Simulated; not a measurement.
# Ru2O4, PBE: a self-consistent calculation at fixed positions

Program: an electronic-structure code (development build), plane waves with its own PAW datasets. The cell matches entry 1548818 of the Crystallography Open Database, at 0.994 times its volume per atom.

## Input

Lengths are in Å, energies in eV and positions fractional. Keys for the starting density, mixing and convergence are left out.

```yaml
crystal:
  lattice:
    - [4.48326621, 0.0, 0.0]
    - [0.0, 4.48326621, 0.0]
    - [0.0, 0.0, 3.10062887]
  atoms:
    - { symbol: Ru, position: [0.0, 0.0, 0.0] }
    - { symbol: Ru, position: [0.5, 0.5, 0.5] }
    - { symbol: O, position: [0.3058, 0.3058, 0.0] }
    - { symbol: O, position: [0.1942, 0.8058, 0.5] }
    - { symbol: O, position: [0.6942, 0.6942, 0.0] }
    - { symbol: O, position: [0.8058, 0.1942, 0.5] }
kpoints:
  mp_grid: { grid: [4, 4, 6], shift: [0.0, 0.0, 0.0] }
magnetization:
  spin_polarized: true
scf:
  occupations: { method: fermi_dirac, width: 0.0996 }
hamiltonian:
  pseudopotentials: { kind: paw }
  xc: pbe
basis:
  ecutwfc: 420
```

## Result

- Free energy: -14023.4129 eV per cell, -2337.2355 eV per atom (its zero depends on the PAW datasets)
- Energy extrapolated to zero smearing: -14023.3511 eV per cell
- Valence electrons: 56
- k-points at the start of the run: 24
- Spin: collinear, with every site's spin moment under 0.01 μB

Electrons near each atom are the smooth valence density's integral over a sphere (radii in Å: Ru 1.40, O 0.95). The spheres may overlap, only waves up to 11 Å⁻¹ are summed, and the values aren't ionic charges.

| Atom | Electrons |
|---|---|
| Ru 1 | 15.89 |
| Ru 2 | 15.89 |
| O 3 | 5.74 |
| O 4 | 5.74 |
| O 5 | 5.74 |
| O 6 | 5.74 |

Long-wave Fourier components of the smooth valence density, as its integral over the cell times exp(-iG·r), in electrons:

| h k l | d, Å | Re | Im |
|---|---|---|---|
| 1 1 0 | 3.170 | 22.0 | 0.00 |
| 1 -1 0 | 3.170 | 22.0 | 0.00 |
| 0 1 1 | 2.550 | 10.8 | 0.00 |
| 0 1 -1 | 2.550 | 10.8 | 0.00 |
| 1 0 1 | 2.550 | 10.8 | 0.00 |
| 1 0 -1 | 2.550 | 10.8 | 0.00 |
| 0 2 0 | 2.242 | 3.29 | 0.00 |
| 2 0 0 | 2.242 | 3.29 | 0.00 |
| 1 1 1 | 2.217 | -11.9 | 0.00 |
| 1 1 -1 | 2.217 | -11.9 | 0.00 |
| 1 -1 1 | 2.217 | 11.9 | 0.00 |
| 1 -1 -1 | 2.217 | 11.9 | 0.00 |
| 1 2 0 | 2.005 | 7.38 | 0.00 |
| 1 -2 0 | 2.005 | -7.38 | 0.00 |

This state isn't known to be the ground state.
